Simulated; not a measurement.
# Zn2P2YbSnErPd2, PBE: a self-consistent calculation at fixed positions

Program: an electronic-structure code (development build), plane waves with its own PAW datasets. The cell is a stack of two films. It was generated, and needn't be a real material.

## Input

Lengths are in Å, energies in eV and positions fractional. Keys for the starting density, mixing and convergence are left out.

```yaml
crystal:
  lattice:
    - [4.373963, 0.005476, 0.020403]
    - [0.008392, 6.772221, -0.113519]
    - [0.03053, -0.110839, 6.623447]
  atoms:
    - { symbol: Zn, position: [0.746474, 0.082189, 0.42292] }
    - { symbol: Zn, position: [0.740326, 0.828063, 0.054356] }
    - { symbol: P, position: [0.732561, 0.695321, 0.408088] }
    - { symbol: P, position: [0.78416, 0.190825, 0.071678] }
    - { symbol: Yb, position: [0.208808, 0.453382, 0.236524] }
    - { symbol: Sn, position: [0.350895, 0.834257, 0.761848] }
    - { symbol: Er, position: [0.384431, 0.374099, 0.736898] }
    - { symbol: Pd, position: [0.868304, 0.57832, 0.73395] }
    - { symbol: Pd, position: [0.879592, 0.119782, 0.742867] }
kpoints:
  mp_grid: { grid: [4, 3, 3], shift: [0.5, 0.5, 0.0] }
magnetization:
  spin_polarized: false
scf:
  occupations: { method: fermi_dirac }
  lower_state_search: "off"
hamiltonian:
  pseudopotentials: { kind: paw }
  xc: pbe
basis:
  ecutwfc: 420
```

## Result

- Free energy: -54002.6467 eV per cell, -6000.2941 eV per atom (its zero depends on the PAW datasets)
- Energy extrapolated to zero smearing: -54002.2887 eV per cell
- Valence electrons: 130
- k-points at the start of the run: 18
- Spin: not polarised

Electrons near each atom are the smooth valence density's integral over a sphere (radii in Å: Zn 1.40, P 1.39, Yb 1.40, Sn 1.40, Er 1.40, Pd 1.40). The spheres may overlap, only waves up to 11 Å⁻¹ are summed, and the values aren't ionic charges.

| Atom | Electrons |
|---|---|
| Zn 1 | 11.43 |
| Zn 2 | 11.25 |
| P 3 | 4.49 |
| P 4 | 4.68 |
| Yb 5 | 21.98 |
| Sn 6 | 12.25 |
| Er 7 | 20.21 |
| Pd 8 | 17.49 |
| Pd 9 | 17.64 |

Long-wave Fourier components of the smooth valence density, as its integral over the cell times exp(-iG·r), in electrons:

| h k l | d, Å | Re | Im |
|---|---|---|---|
| 0 1 0 | 6.769 | -16.2 | -8.98 |
| 0 0 1 | 6.620 | -0.39 | 30.0 |
| 0 1 -1 | 4.814 | -2.54 | 4.28 |
| 0 1 1 | 4.656 | 1.29 | 12.4 |
| 1 0 0 | 4.374 | 5.60 | 7.78 |
| 1 1 0 | 3.678 | -7.90 | 29.9 |
| 1 -1 0 | 3.669 | 8.34 | 32.1 |
| 1 0 1 | 3.665 | -8.21 | -5.44 |
| 1 0 -1 | 3.634 | 8.04 | 1.58 |
| 0 2 0 | 3.385 | 14.1 | 6.50 |
| 0 0 2 | 3.310 | -51.8 | -5.85 |
| 1 -1 1 | 3.245 | 28.3 | 4.25 |
| 1 1 -1 | 3.230 | -23.5 | -17.3 |
| 1 1 1 | 3.201 | 7.65 | 12.1 |

This state isn't known to be the ground state.
